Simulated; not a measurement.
# ZnBi2Te4, LDA with spin-orbit coupling: a self-consistent calculation at fixed positions

Program: an electronic-structure code (development build), plane waves with its own PAW datasets. The cell is a known structure type with other elements put in, then strained and with its atoms displaced. It was generated, and needn't be a real material.

## Input

Lengths are in Å, energies in eV and positions fractional. Keys for the starting density, mixing and convergence are left out.

```yaml
crystal:
  lattice:
    - [2.142722, 3.751172, -0.00404]
    - [-2.250938, 3.81365, 0.011762]
    - [-0.013654, -2.507578, 13.597869]
  atoms:
    - { symbol: Zn, position: [0.04652, 0.962203, 0.981068] }
    - { symbol: Bi, position: [0.444705, 0.403561, 0.273678] }
    - { symbol: Bi, position: [0.629957, 0.556069, 0.730783] }
    - { symbol: Te, position: [0.152174, 0.170852, 0.384954] }
    - { symbol: Te, position: [0.741587, 0.916578, 0.602133] }
    - { symbol: Te, position: [0.339252, 0.283404, 0.884883] }
    - { symbol: Te, position: [0.703003, 0.697022, 0.105581] }
kpoints:
  mp_grid: { grid: [5, 5, 2], shift: [0.5, 0.5, 0.0] }
magnetization:
  noncollinear: true
  spin_orbit: true
scf:
  occupations: { method: fermi_dirac, width: 0.0115 }
hamiltonian:
  pseudopotentials: { kind: paw_fr }
  xc: lda
basis:
  ecutwfc: 420
```

## Result

- Free energy: -54817.1821 eV per cell, -7831.0260 eV per atom (its zero depends on the PAW datasets)
- Energy extrapolated to zero smearing: -54817.1821 eV per cell
- Valence electrons: 106
- k-points at the start of the run: 26
- Spin: spinor wavefunctions, with every site's spin moment under 0.01 μB

Electrons near each atom are the smooth valence density's integral over a sphere (radii in Å: Zn 1.40, Bi 1.40, Te 1.40). The spheres may overlap, only waves up to 11 Å⁻¹ are summed, and the values aren't ionic charges.

| Atom | Electrons |
|---|---|
| Zn 1 | 11.02 |
| Bi 2 | 12.84 |
| Bi 3 | 12.81 |
| Te 4 | 14.13 |
| Te 5 | 14.07 |
| Te 6 | 14.08 |
| Te 7 | 14.04 |

Long-wave Fourier components of the smooth valence density, as its integral over the cell times exp(-iG·r), in electrons:

| h k l | d, Å | Re | Im |
|---|---|---|---|
| 0 0 1 | 13.600 | 7.58 | 1.18 |
| 0 0 2 | 6.800 | -3.21 | 3.98 |
| 0 0 3 | 4.533 | 17.1 | 3.40 |
| 0 1 0 | 3.832 | 1.00 | -4.55 |
| 0 1 -1 | 3.775 | 0.10 | 2.69 |
| 1 1 -1 | 3.764 | 8.16 | 0.85 |
| 1 0 0 | 3.734 | -9.98 | 4.17 |
| 1 1 0 | 3.719 | -9.22 | -0.96 |
| 1 0 -1 | 3.693 | 9.32 | -0.72 |
| 0 1 1 | 3.607 | -9.73 | 8.30 |
| 1 1 -2 | 3.543 | -5.63 | -3.20 |
| 1 0 1 | 3.515 | -9.42 | -6.55 |
| 0 1 -2 | 3.469 | -9.93 | 6.16 |
| 1 1 1 | 3.433 | -1.17 | -0.65 |

This state isn't known to be the ground state.
